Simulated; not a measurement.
# Tb2P2O8, r2SCAN: a self-consistent calculation at fixed positions

Program: an electronic-structure code (development build), plane waves with its own PAW datasets. The cell matches entry 1008933 of the Crystallography Open Database, at 1.032 times its volume per atom.

## Input

Lengths are in Å, energies in eV and positions fractional. Keys for the starting density, mixing and convergence are left out.

```yaml
crystal:
  lattice:
    - [-3.507721, 3.507721, 3.067576]
    - [3.507721, -3.507721, 3.067576]
    - [3.507721, 3.507721, -3.067576]
  atoms:
    - { symbol: Tb, position: [0.0, 0.0, 0.0] }
    - { symbol: Tb, position: [0.75, 0.25, 0.5] }
    - { symbol: P, position: [0.5, 0.5, 0.0] }
    - { symbol: P, position: [0.25, 0.75, 0.5] }
    - { symbol: O, position: [0.5158, 0.3432, 0.1726] }
    - { symbol: O, position: [0.0932, 0.4206, 0.3274] }
    - { symbol: O, position: [0.1706, 0.3432, 0.8274] }
    - { symbol: O, position: [0.0932, 0.7658, 0.6726] }
    - { symbol: O, position: [0.2342, 0.9068, 0.3274] }
    - { symbol: O, position: [0.6568, 0.4842, 0.8274] }
    - { symbol: O, position: [0.5794, 0.9068, 0.6726] }
    - { symbol: O, position: [0.6568, 0.8294, 0.1726] }
kpoints:
  mp_grid: { grid: [4, 4, 4], shift: [0.5, 0.5, 0.5] }
magnetization:
  spin_polarized: false
scf:
  occupations: { method: fermi_dirac }
  lower_state_search: standard
hamiltonian:
  pseudopotentials: { kind: paw }
  xc: r2scan
basis:
  ecutwfc: 500
```

## Result

- Free energy: -25986.9711 eV per cell, -2165.5809 eV per atom (its zero depends on the PAW datasets)
- Energy extrapolated to zero smearing: -25986.9708 eV per cell
- Valence electrons: 96
- k-points at the start of the run: 32 (the crystal's symmetry wasn't imposed)
- Spin: not polarised

Electrons near each atom are the smooth valence density's integral over a sphere (radii in Å: Tb 1.40, P 1.39, O 0.95). The spheres may overlap, only waves up to 11 Å⁻¹ are summed, and the values aren't ionic charges.

| Atom | Electrons |
|---|---|
| Tb 1 | 16.66 |
| Tb 2 | 16.66 |
| P 3 | 9.62 |
| P 4 | 9.62 |
| O 5 | 5.94 |
| O 6 | 5.94 |
| O 7 | 5.94 |
| O 8 | 5.94 |
| O 9 | 5.94 |
| O 10 | 5.94 |
| O 11 | 5.94 |
| O 12 | 5.94 |

Long-wave Fourier components of the smooth valence density, as its integral over the cell times exp(-iG·r), in electrons:

| h k l | d, Å | Re | Im |
|---|---|---|---|
| 0 1 0 | 4.618 | 7.83 | -7.83 |
| 0 1 -1 | 4.618 | 7.83 | 7.84 |
| 1 0 0 | 4.618 | 7.84 | 7.83 |
| 1 0 -1 | 4.618 | 7.83 | -7.83 |
| 1 -1 1 | 3.508 | 38.1 | -0.04 |
| 1 -1 -1 | 3.508 | 38.1 | 0.00 |
| 0 1 1 | 2.793 | 2.71 | 2.69 |
| 0 1 -2 | 2.793 | 2.71 | -2.68 |
| 1 0 1 | 2.793 | 2.68 | -2.71 |
| 1 0 -2 | 2.793 | 2.69 | 2.71 |
| 1 -2 0 | 2.793 | 2.69 | -2.71 |
| 1 -2 1 | 2.793 | 2.71 | 2.68 |
| 2 -1 0 | 2.793 | 2.68 | -2.71 |
| 2 -1 -1 | 2.793 | 2.71 | 2.69 |

This state isn't known to be the ground state.
